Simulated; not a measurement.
# O8Cl2Bi4Dy2, PBE: a self-consistent calculation at fixed positions

Program: an electronic-structure code (development build), plane waves with its own PAW datasets. The cell is strained, with displaced atoms. It was generated, and needn't be a real material.

## Input

Lengths are in Å, energies in eV and positions fractional. Keys for the starting density, mixing and convergence are left out.

```yaml
crystal:
  lattice:
    - [7.812384, -0.020995, -0.013166]
    - [-0.010498, 3.949487, -0.004803]
    - [3.891007, -0.021576, 8.96806]
  atoms:
    - { symbol: O, position: [0.316562, 0.998965, 0.872068] }
    - { symbol: O, position: [0.825312, 0.967163, 0.842681] }
    - { symbol: O, position: [0.062698, 0.504067, 0.841436] }
    - { symbol: O, position: [0.600634, 0.448469, 0.797633] }
    - { symbol: O, position: [0.151169, 0.013782, 0.174763] }
    - { symbol: O, position: [0.672992, 0.026391, 0.153538] }
    - { symbol: O, position: [0.417165, 0.514923, 0.176678] }
    - { symbol: O, position: [0.923834, 0.537998, 0.136714] }
    - { symbol: Cl, position: [0.246051, 0.020239, 0.504206] }
    - { symbol: Cl, position: [0.761354, 0.005398, 0.496145] }
    - { symbol: Bi, position: [0.407781, 0.453072, 0.710484] }
    - { symbol: Bi, position: [0.878556, 0.516842, 0.715139] }
    - { symbol: Bi, position: [0.129582, 0.504344, 0.273839] }
    - { symbol: Bi, position: [0.596568, 0.53198, 0.27974] }
    - { symbol: Dy, position: [0.995406, 0.936589, 0.994435] }
    - { symbol: Dy, position: [0.513892, 0.038931, 0.985771] }
kpoints:
  mp_grid: { grid: [3, 5, 2], shift: [0.5, 0.0, 0.0] }
magnetization:
  spin_polarized: false
scf:
  occupations: { method: fermi_dirac }
  lower_state_search: "off"
hamiltonian:
  pseudopotentials: { kind: paw }
  xc: pbe
basis:
  ecutwfc: 420
```

## Result

- Free energy: -77495.6176 eV per cell, -4843.4761 eV per atom (its zero depends on the PAW datasets)
- Energy extrapolated to zero smearing: -77494.8773 eV per cell
- Valence electrons: 162
- k-points at the start of the run: 16
- Spin: not polarised

Electrons near each atom are the smooth valence density's integral over a sphere (radii in Å: O 0.95, Cl 1.28, Bi 1.40, Dy 1.40). The spheres may overlap, only waves up to 11 Å⁻¹ are summed, and the values aren't ionic charges.

| Atom | Electrons |
|---|---|
| O 1 | 5.63 |
| O 2 | 5.70 |
| O 3 | 5.64 |
| O 4 | 5.83 |
| O 5 | 5.67 |
| O 6 | 5.65 |
| O 7 | 5.78 |
| O 8 | 5.65 |
| Cl 9 | 6.18 |
| Cl 10 | 6.18 |
| Bi 11 | 12.71 |
| Bi 12 | 12.90 |
| Bi 13 | 12.82 |
| Bi 14 | 12.79 |
| Dy 15 | 18.07 |
| Dy 16 | 17.90 |

Long-wave Fourier components of the smooth valence density, as its integral over the cell times exp(-iG·r), in electrons:

| h k l | d, Å | Re | Im |
|---|---|---|---|
| 0 0 1 | 8.975 | 37.9 | 1.84 |
| 1 0 0 | 7.172 | -0.61 | 3.17 |
| 1 0 1 | 7.154 | -2.83 | 1.82 |
| 1 0 -1 | 4.758 | 8.50 | 2.15 |
| 1 0 2 | 4.742 | 6.19 | -0.13 |
| 0 0 2 | 4.487 | -15.8 | 0.56 |
| 0 1 0 | 3.949 | -0.76 | 1.77 |
| 2 0 1 | 3.906 | 0.28 | 0.35 |
| 0 1 -1 | 3.618 | 22.7 | 2.57 |
| 0 1 1 | 3.612 | 31.9 | 4.07 |
| 2 0 0 | 3.586 | 26.0 | -2.43 |
| 2 0 2 | 3.577 | 24.2 | 4.30 |
| 1 -1 1 | 3.466 | 4.62 | -9.36 |
| 1 -1 0 | 3.465 | 4.42 | -11.7 |

This state isn't known to be the ground state.
